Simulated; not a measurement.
# Lu6Si6Au6, PBE: a self-consistent calculation at fixed positions

Program: an electronic-structure code (development build), plane waves with its own PAW datasets. The cell is a slab in vacuum. It was generated, and needn't be a real material.

## Input

Lengths are in Å, energies in eV and positions fractional. Keys for the starting density, mixing and convergence are left out.

```yaml
crystal:
  lattice:
    - [4.144391, 0.0, 0.0]
    - [2.295998, -8.196035, 0.0]
    - [0.0, 0.0, 17.706291]
  atoms:
    - { symbol: Lu, position: [0.063579, 0.061176, 0.044448] }
    - { symbol: Lu, position: [0.485119, 0.29031, 0.224314] }
    - { symbol: Lu, position: [0.90303, 0.481914, 0.410866] }
    - { symbol: Lu, position: [0.28925, 0.639922, 0.138596] }
    - { symbol: Lu, position: [0.703442, 0.882409, 0.322055] }
    - { symbol: Lu, position: [0.085897, 0.103416, 0.511121] }
    - { symbol: Si, position: [0.518161, 0.340909, 0.047904] }
    - { symbol: Si, position: [0.87402, 0.560849, 0.242029] }
    - { symbol: Si, position: [0.215087, 0.778649, 0.431183] }
    - { symbol: Si, position: [0.712874, 0.876726, 0.14824] }
    - { symbol: Si, position: [0.078504, 0.139009, 0.343786] }
    - { symbol: Si, position: [0.442571, 0.356431, 0.539738] }
    - { symbol: Au, position: [0.962824, 0.360823, 0.120071] }
    - { symbol: Au, position: [0.323735, 0.603807, 0.309209] }
    - { symbol: Au, position: [0.69314, 0.810367, 0.498521] }
    - { symbol: Au, position: [0.69257, 0.828444, 0.024028] }
    - { symbol: Au, position: [0.133082, 0.035213, 0.216818] }
    - { symbol: Au, position: [0.521003, 0.197427, 0.395998] }
kpoints:
  mp_grid: { grid: [5, 3, 1], shift: [0.0, 0.0, 0.0] }
magnetization:
  spin_polarized: false
scf:
  occupations: { method: fermi_dirac }
  lower_state_search: "off"
hamiltonian:
  pseudopotentials: { kind: paw }
  xc: pbe
basis:
  ecutwfc: 420
```

## Result

- Free energy: -171109.7755 eV per cell, -9506.0986 eV per atom (its zero depends on the PAW datasets)
- Energy extrapolated to zero smearing: -171109.6044 eV per cell
- Valence electrons: 288
- k-points at the start of the run: 8
- Spin: not polarised

Electrons near each atom are the smooth valence density's integral over a sphere (radii in Å: Lu 1.40, Si 1.40, Au 1.40). The spheres may overlap, only waves up to 11 Å⁻¹ are summed, and the values aren't ionic charges.

| Atom | Electrons |
|---|---|
| Lu 1 | 22.84 |
| Lu 2 | 22.94 |
| Lu 3 | 22.81 |
| Lu 4 | 22.97 |
| Lu 5 | 22.93 |
| Lu 6 | 22.78 |
| Si 7 | 3.42 |
| Si 8 | 3.68 |
| Si 9 | 3.55 |
| Si 10 | 3.61 |
| Si 11 | 3.92 |
| Si 12 | 2.93 |
| Au 13 | 18.19 |
| Au 14 | 18.20 |
| Au 15 | 17.94 |
| Au 16 | 17.96 |
| Au 17 | 18.04 |
| Au 18 | 18.22 |

Long-wave Fourier components of the smooth valence density, as the integral over the cell of the density times exp(-iG·r), in electrons:

| h k l | d, Å | Re | Im |
|---|---|---|---|
| 0 0 1 | 17.706 | -20.3 | -158 |
| 0 0 2 | 8.853 | 26.2 | -8.88 |
| 0 1 0 | 8.196 | 24.0 | -7.04 |
| 0 1 1 | 7.438 | -4.57 | 13.9 |
| 0 1 -1 | 7.438 | 7.03 | -1.06 |
| 0 1 2 | 6.014 | 22.9 | 0.03 |
| 0 1 -2 | 6.014 | 39.1 | 8.43 |
| 0 0 3 | 5.902 | -14.5 | -37.8 |
| 0 1 3 | 4.790 | 14.2 | 40.3 |
| 0 1 -3 | 4.790 | 12.1 | 4.70 |
| 0 0 4 | 4.427 | 19.3 | -16.5 |
| 0 2 0 | 4.098 | 1.92 | -7.95 |
| 1 1 0 | 4.043 | -6.67 | -7.81 |
| 0 2 1 | 3.993 | -2.71 | 4.71 |

This state isn't known to be the ground state.
